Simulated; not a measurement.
# W4Ca3Tb, LDA: a self-consistent calculation at fixed positions

Program: an electronic-structure code (development build), plane waves with its own PAW datasets. The cell is a crystal's, with a point defect. It was generated, and needn't be a real material.

## Input

Lengths are in Å, energies in eV and positions fractional. Keys for the starting density, mixing and convergence are left out.

```yaml
crystal:
  lattice:
    - [5.212036, -0.000847, -5.513388]
    - [-0.000678, 6.34425, 0.000334]
    - [5.27714, -0.000273, 5.514897]
  atoms:
    - { symbol: W, position: [0.363234, 0.18645, 0.626227] }
    - { symbol: W, position: [0.872052, 0.175466, 0.118206] }
    - { symbol: W, position: [0.129836, 0.820682, 0.873198] }
    - { symbol: W, position: [0.621721, 0.821229, 0.378177] }
    - { symbol: Ca, position: [0.130675, 0.665563, 0.379472] }
    - { symbol: Tb, position: [0.630386, 0.670529, 0.862563] }
    - { symbol: Ca, position: [0.363837, 0.315811, 0.113385] }
    - { symbol: Ca, position: [0.863007, 0.318424, 0.620801] }
kpoints:
  mp_grid: { grid: [3, 3, 3], shift: [0.0, 0.5, 0.0] }
magnetization:
  spin_polarized: false
scf:
  occupations: { method: fermi_dirac }
  lower_state_search: "off"
hamiltonian:
  pseudopotentials: { kind: paw }
  xc: lda
basis:
  ecutwfc: 420
```

## Result

- Free energy: -55537.4344 eV per cell, -6942.1793 eV per atom (its zero depends on the PAW datasets)
- Energy extrapolated to zero smearing: -55536.6356 eV per cell
- Valence electrons: 105
- k-points at the start of the run: 14
- Spin: not polarised

Electrons near each atom are the smooth valence density's integral over a sphere (radii in Å: W 1.40, Ca 1.40, Tb 1.40). The spheres may overlap, only waves up to 11 Å⁻¹ are summed, and the values aren't ionic charges.

| Atom | Electrons |
|---|---|
| W 1 | 11.76 |
| W 2 | 11.76 |
| W 3 | 11.76 |
| W 4 | 11.76 |
| Ca 5 | 8.25 |
| Tb 6 | 16.69 |
| Ca 7 | 8.25 |
| Ca 8 | 8.26 |

Long-wave Fourier components of the smooth valence density, as its integral over the cell times exp(-iG·r), in electrons:

| h k l | d, Å | Re | Im |
|---|---|---|---|
| 0 0 1 | 7.623 | 5.21 | 8.09 |
| 1 0 0 | 7.577 | -5.72 | 5.23 |
| 0 1 0 | 6.344 | 1.45 | 6.32 |
| 1 0 -1 | 5.514 | 1.55 | 7.79 |
| 1 0 1 | 5.245 | 5.61 | -0.91 |
| 0 1 -1 | 4.877 | 3.66 | 6.68 |
| 0 1 1 | 4.876 | -6.57 | 0.02 |
| 1 -1 0 | 4.865 | 8.00 | 2.68 |
| 1 1 0 | 4.864 | -2.47 | -7.58 |
| 1 -1 -1 | 4.162 | -5.27 | -6.48 |
| 1 1 -1 | 4.162 | 3.00 | -3.15 |
| 1 -1 1 | 4.043 | 31.9 | 7.01 |
| 1 1 1 | 4.042 | 31.7 | -4.64 |
| 0 0 2 | 3.812 | 0.35 | 6.91 |

This state isn't known to be the ground state.
